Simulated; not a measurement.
# O3Ag2Sr, Hartree-Fock: a self-consistent calculation at fixed positions

Program: an electronic-structure code (development build), plane waves with its own PAW datasets. The cell is a known structure type with other elements put in, then strained and with its atoms displaced. It was generated, and needn't be a real material.

## Input

Lengths are in Å, energies in eV and positions fractional. Keys for the starting density, mixing and convergence are left out.

```yaml
crystal:
  lattice:
    - [4.152623, 6.5e-05, 0.001644]
    - [2.076216, -6.053631, -0.015306]
    - [-0.00146, -0.009743, -3.669314]
  atoms:
    - { symbol: O, position: [0.468122, 0.016125, 0.96567] }
    - { symbol: Ag, position: [0.351916, 0.32179, 0.003354] }
    - { symbol: Ag, position: [0.656361, 0.654785, 0.984279] }
    - { symbol: O, position: [0.199494, 0.647559, 0.980309] }
    - { symbol: O, position: [0.843096, 0.341399, 0.000814] }
    - { symbol: Sr, position: [0.005644, 0.982689, 0.489999] }
kpoints:
  mp_grid: { grid: [3, 2, 3], shift: [0, 0, 0] }
magnetization:
  spin_polarized: false
scf:
  occupations: { method: fermi_dirac }
hamiltonian:
  pseudopotentials: { kind: paw }
  xc: hf
basis:
  ecutwfc: 420
```

## Result

The hybrid ran on the mesh above. Its free energy and density were then corrected to a 5×3×5 mesh, by adding the change that a PBE run showed between the two meshes.

- Free energy: -20240.6646 eV per cell, -3373.4441 eV per atom (its zero depends on the PAW datasets)
- Valence electrons: 66
- k-points at the start of the run: 10
- Spin: not polarised

Electrons near each atom are the smooth valence density's integral over a sphere (radii in Å: O 0.95, Ag 1.40, Sr 1.40). The spheres may overlap, only waves up to 11 Å⁻¹ are summed, and the values aren't ionic charges.

| Atom | Electrons |
|---|---|
| O 1 | 5.81 |
| Ag 2 | 18.76 |
| Ag 3 | 18.66 |
| O 4 | 5.82 |
| O 5 | 5.79 |
| Sr 6 | 7.92 |

Long-wave Fourier components of the smooth valence density, as its integral over the cell times exp(-iG·r), in electrons:

| h k l | d, Å | Re | Im |
|---|---|---|---|
| 0 1 0 | 6.054 | -9.95 | -1.20 |
| 1 0 0 | 3.928 | -11.5 | -1.43 |
| 1 1 0 | 3.928 | -6.44 | -1.18 |
| 0 0 1 | 3.669 | 37.9 | 2.46 |
| 0 1 1 | 3.145 | -20.1 | -2.36 |
| 0 1 -1 | 3.131 | -16.7 | -1.92 |
| 0 2 0 | 3.027 | -6.62 | -2.02 |
| 1 -1 0 | 2.894 | 15.7 | -2.93 |
| 1 2 0 | 2.894 | 15.2 | 4.31 |
| 1 0 -1 | 2.685 | -17.3 | 0.68 |
| 1 1 1 | 2.683 | -12.8 | -2.75 |
| 1 1 -1 | 2.680 | -14.6 | -0.38 |
| 1 0 1 | 2.678 | -18.1 | -2.27 |
| 0 2 1 | 2.341 | -10.5 | -2.81 |

This state isn't known to be the ground state.
